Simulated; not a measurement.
# Cu3NbS4, r2SCAN: a self-consistent calculation at fixed positions

Program: an electronic-structure code (development build), plane waves with its own PAW datasets. The cell is strained, with displaced atoms. It was generated, and needn't be a real material.

## Input

Lengths are in Å, energies in eV and positions fractional. Keys for the starting density, mixing and convergence are left out.

```yaml
crystal:
  lattice:
    - [5.191735, -0.355407, 0.218166]
    - [-0.355407, 5.438275, 0.134119]
    - [0.218166, 0.134119, 5.50844]
  atoms:
    - { symbol: Cu, position: [0.496073, 0.997166, 0.02792] }
    - { symbol: Cu, position: [0.987576, 0.485011, 0.024549] }
    - { symbol: Cu, position: [0.977711, 0.991201, 0.471203] }
    - { symbol: Nb, position: [0.988751, 0.979648, 0.978944] }
    - { symbol: S, position: [0.251336, 0.237646, 0.271634] }
    - { symbol: S, position: [0.202275, 0.791608, 0.731273] }
    - { symbol: S, position: [0.722509, 0.741392, 0.241877] }
    - { symbol: S, position: [0.725818, 0.202156, 0.770336] }
kpoints:
  mp_grid: { grid: [4, 4, 4], shift: [0.5, 0.0, 0.0] }
magnetization:
  spin_polarized: false
scf:
  occupations: { method: fermi_dirac }
  lower_state_search: "off"
hamiltonian:
  pseudopotentials: { kind: paw }
  xc: r2scan
basis:
  ecutwfc: 500
```

## Result

- Free energy: -28084.0285 eV per cell, -3510.5036 eV per atom (its zero depends on the PAW datasets)
- Energy extrapolated to zero smearing: -28084.0284 eV per cell
- Valence electrons: 94
- k-points at the start of the run: 32
- Spin: not polarised

Electrons near each atom are the smooth valence density's integral over a sphere (radii in Å: Cu 1.40, Nb 1.40, S 1.32). The spheres may overlap, only waves up to 11 Å⁻¹ are summed, and the values aren't ionic charges.

| Atom | Electrons |
|---|---|
| Cu 1 | 19.20 |
| Cu 2 | 18.56 |
| Cu 3 | 19.15 |
| Nb 4 | 12.15 |
| S 5 | 5.55 |
| S 6 | 5.74 |
| S 7 | 5.65 |
| S 8 | 5.75 |

Long-wave Fourier components of the smooth valence density, as the integral over the cell of the density times exp(-iG·r), in electrons:

| h k l | d, Å | Re | Im |
|---|---|---|---|
| 0 0 1 | 5.488 | 27.1 | -7.47 |
| 0 1 0 | 5.395 | 30.2 | 0.96 |
| 1 0 0 | 5.144 | 26.8 | 4.11 |
| 1 -1 0 | 4.005 | -6.87 | -0.32 |
| 0 1 1 | 3.963 | -7.45 | -1.29 |
| 1 0 1 | 3.926 | -7.03 | 0.67 |
| 0 1 -1 | 3.741 | -7.15 | -0.90 |
| 1 0 -1 | 3.600 | -7.72 | 1.03 |
| 1 1 0 | 3.493 | -8.00 | 1.92 |
| 1 -1 1 | 3.274 | -36.0 | -9.47 |
| 1 -1 -1 | 3.198 | -38.9 | 6.65 |
| 1 1 1 | 3.084 | -38.3 | 9.39 |
| 1 1 -1 | 2.826 | -33.1 | -16.2 |
| 0 0 2 | 2.744 | 36.8 | -2.01 |

This state isn't known to be the ground state.
